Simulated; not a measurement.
# SrCoO2, HSE06: a self-consistent calculation at fixed positions

Program: an electronic-structure code (development build), plane waves with its own PAW datasets. The cell is a known structure type with other elements put in, at an estimated volume. It was generated, and needn't be a real material.

## Input

Lengths are in Å, energies in eV and positions fractional. Keys for the starting density, mixing and convergence are left out.

```yaml
crystal:
  lattice:
    - [3.978999, 0.0, 0.0]
    - [0.0, 3.978999, 0.0]
    - [0.0, 0.0, 3.464301]
  atoms:
    - { symbol: Sr, position: [0.5, 0.5, 0.5] }
    - { symbol: Co, position: [0.0, 0.0, 0.0], spin: 3.0 }
    - { symbol: O, position: [0.5, 0.0, 0.0] }
    - { symbol: O, position: [0.0, 0.5, 0.0] }
kpoints:
  mp_grid: { grid: [5, 5, 5], shift: [0, 0, 0] }
magnetization:
  spin_polarized: true
scf:
  occupations: { method: fermi_dirac }
hamiltonian:
  pseudopotentials: { kind: paw }
  xc: hse06
basis:
  ecutwfc: 420
```

## Result

- Free energy: -9808.5437 eV per cell, -2452.1359 eV per atom (its zero depends on the PAW datasets)
- Energy extrapolated to zero smearing: -9808.5434 eV per cell
- Valence electrons: 39
- k-points at the start of the run: 18
- Spin: collinear
- Total spin moment of the cell: about 3.0 μB

Electrons near each atom are the smooth valence density's integral over a sphere (radii in Å: Sr 1.40, Co 1.39, O 0.95). The spheres may overlap, only waves up to 11 Å⁻¹ are summed, and the values aren't ionic charges. The spin moments are the program's own, from other spheres that don't overlap.

| Atom | Electrons | Spin moment, μB |
|---|---|---|
| Sr 1 | 8.09 | -0.01 |
| Co 2 | 16.63 | 2.56 |
| O 3 | 5.73 | 0.15 |
| O 4 | 5.73 | 0.15 |

Long-wave Fourier components of the smooth valence density, as its integral over the cell times exp(-iG·r), in electrons:

| h k l | d, Å | Re | Im |
|---|---|---|---|
| 0 1 0 | 3.979 | 7.71 | 0.00 |
| 1 0 0 | 3.979 | 7.71 | 0.00 |
| 0 0 1 | 3.464 | 17.7 | 0.00 |
| 1 1 0 | 2.814 | 7.52 | 0.00 |
| 1 -1 0 | 2.814 | 7.62 | 0.00 |
| 0 1 1 | 2.613 | 15.4 | 0.00 |
| 0 1 -1 | 2.613 | 15.4 | 0.00 |
| 1 0 1 | 2.613 | 15.4 | 0.00 |
| 1 0 -1 | 2.613 | 15.4 | 0.00 |
| 1 1 1 | 2.184 | 0.63 | 0.00 |
| 1 1 -1 | 2.184 | 0.63 | 0.00 |
| 1 -1 1 | 2.184 | 0.63 | 0.00 |
| 1 -1 -1 | 2.184 | 0.63 | 0.00 |
| 0 2 0 | 1.990 | 17.9 | 0.00 |

This state isn't known to be the ground state. A hybrid can settle in a wrong state on a partly filled d or f shell, so these values are doubtful.
